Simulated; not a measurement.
# O8Tb2As2, a composed functional: a self-consistent calculation at fixed positions

Program: an electronic-structure code (development build), plane waves with its own PAW datasets. The cell is strained, with displaced atoms. It was generated, and needn't be a real material.

## Input

Lengths are in Å, energies in eV and positions fractional. Keys for the starting density, mixing and convergence are left out.

```yaml
crystal:
  lattice:
    - [-0.129361, 4.98403, 2.988651]
    - [0.034157, -5.066962, 3.119287]
    - [4.885947, -0.041311, -3.129886]
  atoms:
    - { symbol: O, position: [0.516133, 0.338492, 0.181207] }
    - { symbol: O, position: [0.147977, 0.330697, 0.813484] }
    - { symbol: O, position: [0.667974, 0.845195, 0.175433] }
    - { symbol: O, position: [0.667082, 0.488025, 0.819312] }
    - { symbol: O, position: [0.239049, 0.916562, 0.316431] }
    - { symbol: O, position: [0.599707, 0.922208, 0.680098] }
    - { symbol: O, position: [0.076022, 0.40385, 0.320621] }
    - { symbol: O, position: [0.073301, 0.756884, 0.674599] }
    - { symbol: Tb, position: [0.005961, 0.009091, 0.006354] }
    - { symbol: Tb, position: [0.753156, 0.254816, 0.499586] }
    - { symbol: As, position: [0.493323, 0.497272, 0.995132] }
    - { symbol: As, position: [0.253171, 0.756288, 0.499813] }
kpoints:
  mp_grid: { grid: [4, 4, 4], shift: [0.5, 0.0, 0.0] }
magnetization:
  spin_polarized: false
scf:
  occupations: { method: fermi_dirac }
  lower_state_search: "off"
hamiltonian:
  pseudopotentials: { kind: paw }
  xc: { exchange: pbe, correlation: none }
basis:
  ecutwfc: 420
```

## Result

- Free energy: -33779.1474 eV per cell, -2814.9290 eV per atom (its zero depends on the PAW datasets)
- Energy extrapolated to zero smearing: -33778.9051 eV per cell
- Valence electrons: 116
- k-points at the start of the run: 32
- Spin: not polarised

Electrons near each atom are the smooth valence density's integral over a sphere (radii in Å: O 0.95, Tb 1.40, As 1.40). The spheres may overlap, only waves up to 11 Å⁻¹ are summed, and the values aren't ionic charges.

| Atom | Electrons |
|---|---|
| O 1 | 5.93 |
| O 2 | 6.02 |
| O 3 | 5.90 |
| O 4 | 5.88 |
| O 5 | 5.94 |
| O 6 | 6.00 |
| O 7 | 5.89 |
| O 8 | 5.87 |
| Tb 9 | 16.88 |
| Tb 10 | 16.91 |
| As 11 | 18.04 |
| As 12 | 17.92 |

Long-wave Fourier components of the smooth valence density, as its integral over the cell times exp(-iG·r), in electrons:

| h k l | d, Å | Re | Im |
|---|---|---|---|
| 1 -1 0 | 5.022 | -0.18 | 0.07 |
| 0 0 1 | 4.835 | -0.21 | -0.25 |
| 0 1 -1 | 4.654 | 0.41 | 0.61 |
| 1 0 -1 | 4.635 | 0.26 | -0.68 |
| 0 1 0 | 4.616 | 0.17 | -1.48 |
| 1 0 0 | 4.467 | 0.90 | 0.22 |
| 1 -1 -1 | 3.544 | 54.8 | 0.90 |
| 1 -1 1 | 3.425 | 53.1 | 1.07 |
| 1 1 -1 | 3.052 | 0.79 | 1.09 |
| 1 -2 0 | 2.851 | -5.85 | 6.37 |
| 1 -2 1 | 2.827 | -5.23 | -5.77 |
| 2 -1 -1 | 2.814 | -5.83 | -5.93 |
| 1 0 -2 | 2.789 | -5.46 | -4.57 |
| 0 1 -2 | 2.763 | -5.35 | 6.54 |

This state isn't known to be the ground state.
